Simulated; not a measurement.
# Si4Pt4Li8Ga4H4, a composed functional: a self-consistent calculation at fixed positions

Program: an electronic-structure code (development build), plane waves with its own PAW datasets. The cell is a stack of two films. It was generated, and needn't be a real material.

## Input

Lengths are in Å, energies in eV and positions fractional. Keys for the starting density, mixing and convergence are left out.

```yaml
crystal:
  lattice:
    - [4.06452, -0.041101, 0.044019]
    - [-0.05329, 4.950782, 0.077876]
    - [0.197821, 0.26993, 17.750639]
  atoms:
    - { symbol: Si, position: [0.960548, 0.486543, 0.253504] }
    - { symbol: Si, position: [0.465868, 0.295237, 0.131129] }
    - { symbol: Si, position: [0.509565, 0.955405, 0.288446] }
    - { symbol: Si, position: [0.967776, 0.841073, 0.089681] }
    - { symbol: Pt, position: [0.956331, 0.110107, 0.187124] }
    - { symbol: Pt, position: [0.479091, 0.710377, 0.20497] }
    - { symbol: Pt, position: [0.530584, 0.610526, 0.033736] }
    - { symbol: Pt, position: [0.910443, 0.206556, 0.029896] }
    - { symbol: Li, position: [0.863955, 0.48281, 0.39425] }
    - { symbol: Li, position: [0.336722, 0.974064, 0.545183] }
    - { symbol: Li, position: [0.90493, 0.44693, 0.700872] }
    - { symbol: Li, position: [0.36113, 0.994976, 0.852344] }
    - { symbol: Li, position: [0.356368, 0.004739, 0.395674] }
    - { symbol: Li, position: [0.862803, 0.496631, 0.540536] }
    - { symbol: Li, position: [0.371128, 0.971018, 0.697249] }
    - { symbol: Li, position: [0.86765, 0.465427, 0.845962] }
    - { symbol: Ga, position: [0.880714, 0.969623, 0.462926] }
    - { symbol: Ga, position: [0.344796, 0.492258, 0.630553] }
    - { symbol: Ga, position: [0.836492, 0.991235, 0.770059] }
    - { symbol: Ga, position: [0.364509, 0.474138, 0.935715] }
    - { symbol: H, position: [0.397475, 0.506534, 0.462259] }
    - { symbol: H, position: [0.86193, 0.99582, 0.633903] }
    - { symbol: H, position: [0.356338, 0.49379, 0.771044] }
    - { symbol: H, position: [0.888519, 0.995177, 0.939019] }
kpoints:
  mp_grid: { grid: [5, 4, 1], shift: [0.5, 0.5, 0.0] }
magnetization:
  spin_polarized: false
scf:
  occupations: { method: fermi_dirac }
  lower_state_search: "off"
hamiltonian:
  pseudopotentials: { kind: paw }
  xc: { exchange: { b88: 0.89, pbe: 0.11 }, correlation: pbe }
basis:
  ecutwfc: 420
```

## Result

- Free energy: -69651.2150 eV per cell, -2902.1340 eV per atom (its zero depends on the PAW datasets)
- Energy extrapolated to zero smearing: -69651.0443 eV per cell
- Valence electrons: 168
- k-points at the start of the run: 10
- Spin: not polarised

Electrons near each atom are the smooth valence density's integral over a sphere (radii in Å: Si 1.40, Pt 1.40, Li 1.40, Ga 1.40, H 0.66). The spheres may overlap, only waves up to 11 Å⁻¹ are summed, and the values aren't ionic charges.

| Atom | Electrons |
|---|---|
| Si 1 | 3.62 |
| Si 2 | 3.82 |
| Si 3 | 4.28 |
| Si 4 | 4.33 |
| Pt 5 | 17.56 |
| Pt 6 | 17.60 |
| Pt 7 | 17.61 |
| Pt 8 | 17.28 |
| Li 9 | 2.64 |
| Li 10 | 2.73 |
| Li 11 | 2.99 |
| Li 12 | 2.67 |
| Li 13 | 3.28 |
| Li 14 | 2.72 |
| Li 15 | 2.87 |
| Li 16 | 2.68 |
| Ga 17 | 11.94 |
| Ga 18 | 11.88 |
| Ga 19 | 11.93 |
| Ga 20 | 12.78 |
| H 21 | 0.52 |
| H 22 | 0.51 |
| H 23 | 0.51 |
| H 24 | 0.54 |

Long-wave Fourier components of the smooth valence density, as its integral over the cell times exp(-iG·r), in electrons:

| h k l | d, Å | Re | Im |
|---|---|---|---|
| 0 0 1 | 17.741 | 34.2 | -18.5 |
| 0 0 2 | 8.870 | 6.83 | -28.9 |
| 0 0 3 | 5.914 | -2.91 | -3.69 |
| 0 1 0 | 4.948 | 1.06 | -0.03 |
| 0 1 1 | 4.805 | -8.77 | -16.7 |
| 0 1 -1 | 4.728 | -19.8 | 0.99 |
| 0 0 4 | 4.435 | 26.6 | 19.9 |
| 0 1 2 | 4.380 | -17.6 | -1.00 |
| 0 1 -2 | 4.265 | -16.1 | -15.1 |
| 1 0 0 | 4.063 | -1.27 | 11.1 |
| 1 0 1 | 3.980 | -1.90 | 3.27 |
| 1 0 -1 | 3.941 | -14.7 | 4.91 |
| 0 1 3 | 3.855 | -35.3 | -31.5 |
| 0 1 -3 | 3.738 | -27.2 | 17.3 |

This state isn't known to be the ground state.
